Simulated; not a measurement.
# LuH2BiKS2, a composed functional: a self-consistent calculation at fixed positions

Program: an electronic-structure code (development build), plane waves with its own PAW datasets. The cell is a stack of two films. It was generated, and needn't be a real material.

## Input

Lengths are in Å, energies in eV and positions fractional. Keys for the starting density, mixing and convergence are left out.

```yaml
crystal:
  lattice:
    - [3.918303, -0.005042, 0.006223]
    - [1.954782, 3.390764, -0.007057]
    - [0.018896, -0.035655, 11.921967]
  atoms:
    - { symbol: Lu, position: [0.772707, 0.442174, 0.1] }
    - { symbol: H, position: [0.045392, 0.753714, 0.158358] }
    - { symbol: H, position: [0.366928, 0.044156, 0.050882] }
    - { symbol: Bi, position: [0.975351, 0.550931, 0.717136] }
    - { symbol: K, position: [0.798365, 0.196336, 0.36376] }
    - { symbol: S, position: [0.712889, 0.24107, 0.850811] }
    - { symbol: S, position: [0.352234, 0.926033, 0.557789] }
kpoints:
  mp_grid: { grid: [5, 5, 2], shift: [0.0, 0.5, 0.0] }
magnetization:
  spin_polarized: false
scf:
  occupations: { method: cold, width: 0.1176 }
  lower_state_search: "off"
hamiltonian:
  pseudopotentials: { kind: paw }
  xc: { exchange: { slater: 0.89, rpw86: 0.11 }, correlation: pbe }
basis:
  ecutwfc: 420
```

## Result

- Free energy: -29731.5177 eV per cell, -4247.3597 eV per atom (its zero depends on the PAW datasets)
- Energy extrapolated to zero smearing: -29731.5159 eV per cell
- Valence electrons: 63
- k-points at the start of the run: 26
- Spin: not polarised

Electrons near each atom are the smooth valence density's integral over a sphere (radii in Å: Lu 1.40, H 0.66, Bi 1.40, K 1.40, S 1.32). The spheres may overlap, only waves up to 11 Å⁻¹ are summed, and the values aren't ionic charges.

| Atom | Electrons |
|---|---|
| Lu 1 | 22.74 |
| H 2 | 0.59 |
| H 3 | 0.60 |
| Bi 4 | 12.68 |
| K 5 | 7.85 |
| S 6 | 5.20 |
| S 7 | 5.12 |

Long-wave Fourier components of the smooth valence density, as its integral over the cell times exp(-iG·r), in electrons:

| h k l | d, Å | Re | Im |
|---|---|---|---|
| 0 0 1 | 11.922 | 10.6 | -1.17 |
| 0 0 2 | 5.961 | -2.78 | -18.7 |
| 0 0 3 | 3.974 | -0.96 | -26.3 |
| 1 0 0 | 3.397 | 10.5 | 24.3 |
| 0 1 0 | 3.393 | -19.7 | -10.1 |
| 1 1 0 | 3.389 | 2.90 | -18.0 |
| 1 0 1 | 3.272 | 11.6 | 17.9 |
| 0 1 -1 | 3.269 | -6.95 | -6.47 |
| 1 0 -1 | 3.262 | -10.7 | 9.98 |
| 1 1 -1 | 3.261 | 13.7 | 1.02 |
| 1 1 1 | 3.260 | -7.63 | -23.8 |
| 0 1 1 | 3.259 | -22.4 | -3.76 |
| 0 0 4 | 2.980 | -15.4 | -9.91 |
| 1 0 2 | 2.959 | -0.41 | -2.92 |

This state isn't known to be the ground state.
